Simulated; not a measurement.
# MoKRb2F6, PBE: a self-consistent calculation at fixed positions

Program: an electronic-structure code (development build), plane waves with its own PAW datasets. The cell is strained, with displaced atoms. It was generated, and needn't be a real material.

## Input

Lengths are in Å, energies in eV and positions fractional. Keys for the starting density, mixing and convergence are left out.

```yaml
crystal:
  lattice:
    - [-0.082322, 4.653261, 4.532016]
    - [4.308755, -0.039925, 4.489618]
    - [4.152259, 4.454368, 0.116571]
  atoms:
    - { symbol: Mo, position: [0.021317, 0.988382, 0.992029] }
    - { symbol: K, position: [0.495528, 0.498947, 0.509476] }
    - { symbol: Rb, position: [0.249647, 0.264525, 0.245141] }
    - { symbol: Rb, position: [0.759034, 0.746423, 0.724819] }
    - { symbol: F, position: [0.771541, 0.21765, 0.218569] }
    - { symbol: F, position: [0.231387, 0.769495, 0.218744] }
    - { symbol: F, position: [0.24148, 0.776509, 0.762035] }
    - { symbol: F, position: [0.76208, 0.211205, 0.776989] }
    - { symbol: F, position: [0.214803, 0.254056, 0.763362] }
    - { symbol: F, position: [0.775449, 0.764949, 0.23368] }
kpoints:
  mp_grid: { grid: [4, 4, 4], shift: [0.5, 0.5, 0.5] }
magnetization:
  spin_polarized: false
scf:
  occupations: { method: methfessel_paxton, width: 0.0151 }
  lower_state_search: "off"
hamiltonian:
  pseudopotentials: { kind: paw }
  xc: pbe
basis:
  ecutwfc: 420
```

## Result

- Free energy: -17885.9333 eV per cell, -1788.5933 eV per atom (its zero depends on the PAW datasets)
- Energy extrapolated to zero smearing: -17885.9330 eV per cell
- Valence electrons: 83
- k-points at the start of the run: 32
- Spin: not polarised

Electrons near each atom are the smooth valence density's integral over a sphere (radii in Å: Mo 1.40, K 1.40, Rb 1.40, F 0.96). The spheres may overlap, only waves up to 11 Å⁻¹ are summed, and the values aren't ionic charges.

| Atom | Electrons |
|---|---|
| Mo 1 | 13.12 |
| K 2 | 8.03 |
| Rb 3 | 7.45 |
| Rb 4 | 7.45 |
| F 5 | 6.74 |
| F 6 | 6.73 |
| F 7 | 6.78 |
| F 8 | 6.69 |
| F 9 | 6.72 |
| F 10 | 6.71 |

Long-wave Fourier components of the smooth valence density, as its integral over the cell times exp(-iG·r), in electrons:

| h k l | d, Å | Re | Im |
|---|---|---|---|
| 1 0 0 | 5.231 | 9.19 | -1.55 |
| 0 1 0 | 5.174 | 8.34 | 0.88 |
| 1 1 1 | 5.105 | 11.0 | 0.31 |
| 0 0 1 | 4.932 | 8.29 | 1.02 |
| 1 0 1 | 4.566 | 18.0 | -1.55 |
| 1 1 0 | 4.450 | 17.7 | 1.47 |
| 0 1 1 | 4.267 | 18.2 | -0.46 |
| 2 1 1 | 3.246 | 12.0 | -2.57 |
| 1 -1 0 | 3.206 | 11.8 | 0.61 |
| 0 1 -1 | 3.131 | 11.5 | -0.81 |
| 1 2 1 | 3.108 | 11.6 | 2.43 |
| 1 0 -1 | 3.052 | 10.9 | -1.07 |
| 1 1 2 | 3.036 | 11.3 | -1.37 |
| 2 0 1 | 2.796 | 1.92 | -1.57 |

This state isn't known to be the ground state.
